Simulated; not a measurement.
# Ir4Si4Ti4, r2SCAN with spin-orbit coupling: a self-consistent calculation at fixed positions

Program: an electronic-structure code (development build), plane waves with its own PAW datasets. The cell is a known structure type with other elements put in, at an estimated volume. It was generated, and needn't be a real material.

## Input

Lengths are in Å, energies in eV and positions fractional. Keys for the starting density, mixing and convergence are left out.

```yaml
crystal:
  lattice:
    - [6.393385, 0.0, 0.0]
    - [0.0, 7.296906, 0.0]
    - [0.0, 0.0, 3.816024]
  atoms:
    - { symbol: Ir, position: [0.142, 0.5609, 0.25] }
    - { symbol: Ir, position: [0.858, 0.4391, 0.75] }
    - { symbol: Ir, position: [0.642, 0.9391, 0.25] }
    - { symbol: Ir, position: [0.358, 0.0609, 0.75] }
    - { symbol: Si, position: [0.7651, 0.6229, 0.25] }
    - { symbol: Si, position: [0.2349, 0.3771, 0.75] }
    - { symbol: Si, position: [0.2651, 0.8771, 0.25] }
    - { symbol: Si, position: [0.7349, 0.1229, 0.75] }
    - { symbol: Ti, position: [0.0212, 0.1803, 0.25] }
    - { symbol: Ti, position: [0.9788, 0.8197, 0.75] }
    - { symbol: Ti, position: [0.5212, 0.3197, 0.25] }
    - { symbol: Ti, position: [0.4788, 0.6803, 0.75] }
kpoints:
  mp_grid: { grid: [3, 3, 5], shift: [0.5, 0.0, 0.0] }
magnetization:
  noncollinear: true
  spin_orbit: true
scf:
  occupations: { method: fermi_dirac, width: 0.0644 }
hamiltonian:
  pseudopotentials: { kind: paw_fr }
  xc: r2scan
basis:
  ecutwfc: 500
```

## Result

- Free energy: -60278.0625 eV per cell, -5023.1719 eV per atom (its zero depends on the PAW datasets)
- Energy extrapolated to zero smearing: -60277.9956 eV per cell
- Valence electrons: 132
- k-points at the start of the run: 12
- Spin: spinor wavefunctions, with every site's spin moment under 0.01 μB

Electrons near each atom are the smooth valence density's integral over a sphere (radii in Å: Ir 1.40, Si 1.40, Ti 1.40). The spheres may overlap, only waves up to 11 Å⁻¹ are summed, and the values aren't ionic charges.

| Atom | Electrons |
|---|---|
| Ir 1 | 16.33 |
| Ir 2 | 16.33 |
| Ir 3 | 16.33 |
| Ir 4 | 16.33 |
| Si 5 | 4.07 |
| Si 6 | 4.07 |
| Si 7 | 4.07 |
| Si 8 | 4.07 |
| Ti 9 | 10.84 |
| Ti 10 | 10.84 |
| Ti 11 | 10.84 |
| Ti 12 | 10.84 |

Long-wave Fourier components of the smooth valence density, as its integral over the cell times exp(-iG·r), in electrons:

| h k l | d, Å | Re | Im |
|---|---|---|---|
| 1 1 0 | 4.809 | -16.3 | 0.00 |
| 1 -1 0 | 4.809 | -16.3 | 0.00 |
| 0 2 0 | 3.648 | 12.7 | 0.00 |
| 0 1 1 | 3.381 | -8.03 | 0.00 |
| 0 1 -1 | 3.381 | 8.03 | 0.00 |
| 2 0 0 | 3.197 | 15.2 | 0.00 |
| 1 2 0 | 3.169 | -20.8 | 0.00 |
| 1 -2 0 | 3.169 | 20.8 | 0.00 |
| 1 1 1 | 2.989 | 24.0 | 0.00 |
| 1 1 -1 | 2.989 | -24.0 | 0.00 |
| 1 -1 1 | 2.989 | 24.0 | 0.00 |
| 1 -1 -1 | 2.989 | -24.0 | 0.00 |
| 2 1 0 | 2.928 | 6.91 | 0.00 |
| 2 -1 0 | 2.928 | -6.91 | 0.00 |

This state isn't known to be the ground state.
